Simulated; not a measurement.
# Na4Ag2As2, PBE: a self-consistent calculation at fixed positions

Program: an electronic-structure code (development build), plane waves with its own PAW datasets. The cell matches entry 7209310 of the Crystallography Open Database, at 1.018 times its volume per atom.

## Input

Lengths are in Å, energies in eV and positions fractional. Keys for the starting density, mixing and convergence are left out.

```yaml
crystal:
  lattice:
    - [4.420933, 3.701714, 0.0]
    - [4.420933, -3.701714, 0.0]
    - [0.0, 0.0, -5.622984]
  atoms:
    - { symbol: Na, position: [0.683, 0.963, 0.722] }
    - { symbol: Na, position: [0.317, 0.037, 0.222] }
    - { symbol: Na, position: [0.963, 0.683, 0.278] }
    - { symbol: Na, position: [0.037, 0.317, 0.778] }
    - { symbol: Ag, position: [0.5052, 0.5052, 0.0] }
    - { symbol: Ag, position: [0.4948, 0.4948, 0.5] }
    - { symbol: As, position: [0.2158, 0.7842, 0.75] }
    - { symbol: As, position: [0.7842, 0.2158, 0.25] }
kpoints:
  mp_grid: { grid: [3, 3, 3], shift: [0.0, 0.0, 0.0] }
magnetization:
  spin_polarized: false
scf:
  occupations: { method: tetrahedron }
  lower_state_search: "off"
hamiltonian:
  pseudopotentials: { kind: paw }
  xc: pbe
basis:
  ecutwfc: 420
```

## Result

- Free energy: -30842.0292 eV per cell, -3855.2536 eV per atom (its zero depends on the PAW datasets)
- Valence electrons: 104
- k-points at the start of the run: 8
- Spin: not polarised

Electrons near each atom are the smooth valence density's integral over a sphere (radii in Å: Na 1.40, Ag 1.40, As 1.40). The spheres may overlap, only waves up to 11 Å⁻¹ are summed, and the values aren't ionic charges.

| Atom | Electrons |
|---|---|
| Na 1 | 8.26 |
| Na 2 | 8.26 |
| Na 3 | 8.26 |
| Na 4 | 8.26 |
| Ag 5 | 18.16 |
| Ag 6 | 18.16 |
| As 7 | 14.08 |
| As 8 | 14.08 |

Long-wave Fourier components of the smooth valence density, as the integral over the cell of the density times exp(-iG·r), in electrons:

| h k l | d, Å | Re | Im |
|---|---|---|---|
| 0 1 0 | 5.676 | -18.8 | 0.00 |
| 1 0 0 | 5.676 | -18.8 | 0.00 |
| 1 1 0 | 4.421 | 37.4 | 0.00 |
| 0 1 1 | 3.995 | -13.3 | -1.96 |
| 0 1 -1 | 3.995 | 13.3 | -1.96 |
| 1 0 1 | 3.995 | 13.3 | -1.96 |
| 1 0 -1 | 3.995 | -13.3 | -1.96 |
| 1 -1 0 | 3.702 | 2.45 | 0.00 |
| 1 1 1 | 3.475 | 0.00 | -5.71 |
| 1 1 -1 | 3.475 | 0.00 | -5.71 |
| 1 -1 1 | 3.092 | -17.4 | 0.00 |
| 1 -1 -1 | 3.092 | 17.4 | 0.00 |
| 0 2 0 | 2.838 | 9.61 | 0.00 |
| 2 0 0 | 2.838 | 9.61 | 0.00 |

This state isn't known to be the ground state.
